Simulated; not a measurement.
# Pd3Ta, PBE: a self-consistent calculation at fixed positions

Program: an electronic-structure code (development build), plane waves with its own PAW datasets. The cell matches entry 1523443 of the Crystallography Open Database, at 1.047 times its volume per atom.

## Input

Lengths are in Å, energies in eV and positions fractional. Keys for the starting density, mixing and convergence are left out.

```yaml
crystal:
  lattice:
    - [0.0, 3.939495, 0.0]
    - [3.939495, 0.0, 0.0]
    - [1.969747, 1.969747, -4.050166]
  atoms:
    - { symbol: Pd, position: [0.75, 0.25, 0.5] }
    - { symbol: Pd, position: [0.25, 0.75, 0.5] }
    - { symbol: Ta, position: [0.0, 0.0, 0.0] }
    - { symbol: Pd, position: [0.5, 0.5, 0.0] }
kpoints:
  mp_grid: { grid: [5, 5, 5], shift: [0.0, 0.0, 0.5] }
magnetization:
  spin_polarized: false
scf:
  occupations: { method: fermi_dirac }
  lower_state_search: "off"
hamiltonian:
  pseudopotentials: { kind: paw }
  xc: pbe
basis:
  ecutwfc: 420
```

## Result

- Free energy: -30852.7813 eV per cell, -7713.1953 eV per atom (its zero depends on the PAW datasets)
- Energy extrapolated to zero smearing: -30852.7619 eV per cell
- Valence electrons: 67
- k-points at the start of the run: 18
- Spin: not polarised

Electrons near each atom are the smooth valence density's integral over a sphere (radii in Å: Pd 1.40, Ta 1.40). The spheres may overlap, only waves up to 11 Å⁻¹ are summed, and the values aren't ionic charges.

| Atom | Electrons |
|---|---|
| Pd 1 | 17.45 |
| Pd 2 | 17.45 |
| Ta 3 | 11.02 |
| Pd 4 | 17.47 |

Long-wave Fourier components of the smooth valence density, as its integral over the cell times exp(-iG·r), in electrons:

| h k l | d, Å | Re | Im |
|---|---|---|---|
| 0 0 1 | 4.050 | -5.45 | 0.00 |
| 0 1 0 | 3.543 | -5.37 | 0.00 |
| 0 1 1 | 3.543 | -5.37 | 0.00 |
| 1 0 0 | 3.543 | -5.37 | 0.00 |
| 1 0 1 | 3.543 | -5.37 | 0.00 |
| 1 1 1 | 2.786 | -5.02 | 0.00 |
| 1 -1 0 | 2.786 | -5.02 | 0.00 |
| 1 1 0 | 2.295 | 31.0 | 0.00 |
| 1 1 2 | 2.295 | 31.0 | 0.00 |
| 1 -1 1 | 2.295 | 31.0 | 0.00 |
| 1 -1 -1 | 2.295 | 31.0 | 0.00 |
| 0 1 2 | 2.227 | -4.40 | 0.00 |
| 0 1 -1 | 2.227 | -4.40 | 0.00 |
| 1 0 2 | 2.227 | -4.40 | 0.00 |

This state isn't known to be the ground state.
